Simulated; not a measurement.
# F8Na2Au2, a composed functional: a self-consistent calculation at fixed positions

Program: an electronic-structure code (development build), plane waves with its own PAW datasets. The cell matches entry 1510141 of the Crystallography Open Database, at 0.989 times its volume per atom.

## Input

Lengths are in Å, energies in eV and positions fractional. Keys for the starting density, mixing and convergence are left out.

```yaml
crystal:
  lattice:
    - [0.0, 5.618261, 0.0]
    - [5.618261, 0.0, 0.0]
    - [2.809131, 2.809131, -5.224784]
  atoms:
    - { symbol: F, position: [0.812, 0.312, 0.73] }
    - { symbol: F, position: [0.312, 0.458, 0.73] }
    - { symbol: F, position: [0.458, 0.958, 0.73] }
    - { symbol: F, position: [0.958, 0.812, 0.73] }
    - { symbol: F, position: [0.688, 0.542, 0.27] }
    - { symbol: F, position: [0.188, 0.688, 0.27] }
    - { symbol: F, position: [0.042, 0.188, 0.27] }
    - { symbol: F, position: [0.542, 0.042, 0.27] }
    - { symbol: Na, position: [0.25, 0.25, 0.5] }
    - { symbol: Na, position: [0.75, 0.75, 0.5] }
    - { symbol: Au, position: [0.5, 0.0, 0.0] }
    - { symbol: Au, position: [0.0, 0.5, 0.0] }
kpoints:
  mp_grid: { grid: [4, 4, 4], shift: [0.0, 0.0, 0.0] }
magnetization:
  spin_polarized: false
scf:
  occupations: { method: gaussian, width: 0.0959 }
  lower_state_search: "off"
hamiltonian:
  pseudopotentials: { kind: paw }
  xc: { exchange: r2scan, correlation: pbesol }
basis:
  ecutwfc: 500
```

## Result

- Free energy: -35825.7818 eV per cell, -2985.4818 eV per atom (its zero depends on the PAW datasets)
- Energy extrapolated to zero smearing: -35825.7818 eV per cell
- Valence electrons: 112
- k-points at the start of the run: 13
- Spin: not polarised

Electrons near each atom are the smooth valence density's integral over a sphere (radii in Å: F 0.96, Na 1.40, Au 1.40). The spheres may overlap, only waves up to 11 Å⁻¹ are summed, and the values aren't ionic charges.

| Atom | Electrons |
|---|---|
| F 1 | 6.71 |
| F 2 | 6.71 |
| F 3 | 6.71 |
| F 4 | 6.71 |
| F 5 | 6.71 |
| F 6 | 6.71 |
| F 7 | 6.71 |
| F 8 | 6.71 |
| Na 9 | 8.31 |
| Na 10 | 8.31 |
| Au 11 | 17.91 |
| Au 12 | 17.91 |

Long-wave Fourier components of the smooth valence density, as the integral over the cell of the density times exp(-iG·r), in electrons:

| h k l | d, Å | Re | Im |
|---|---|---|---|
| 0 0 1 | 5.225 | 9.06 | 0.00 |
| 1 1 1 | 3.973 | -22.8 | 0.00 |
| 1 -1 0 | 3.973 | -22.8 | 0.00 |
| 1 1 0 | 3.162 | -36.6 | 0.00 |
| 1 -1 1 | 3.162 | -36.6 | 0.00 |
| 1 -1 -1 | 3.162 | -36.6 | 0.00 |
| 1 1 2 | 3.162 | -36.6 | 0.00 |
| 0 2 1 | 2.809 | 8.97 | 0.00 |
| 2 0 1 | 2.809 | 8.97 | 0.00 |
| 0 0 2 | 2.612 | -6.05 | 0.00 |
| 0 2 0 | 2.474 | 9.59 | 0.00 |
| 0 2 2 | 2.474 | 9.59 | 0.00 |
| 2 0 0 | 2.474 | 9.59 | 0.00 |
| 2 0 2 | 2.474 | 9.59 | 0.00 |

This state isn't known to be the ground state.
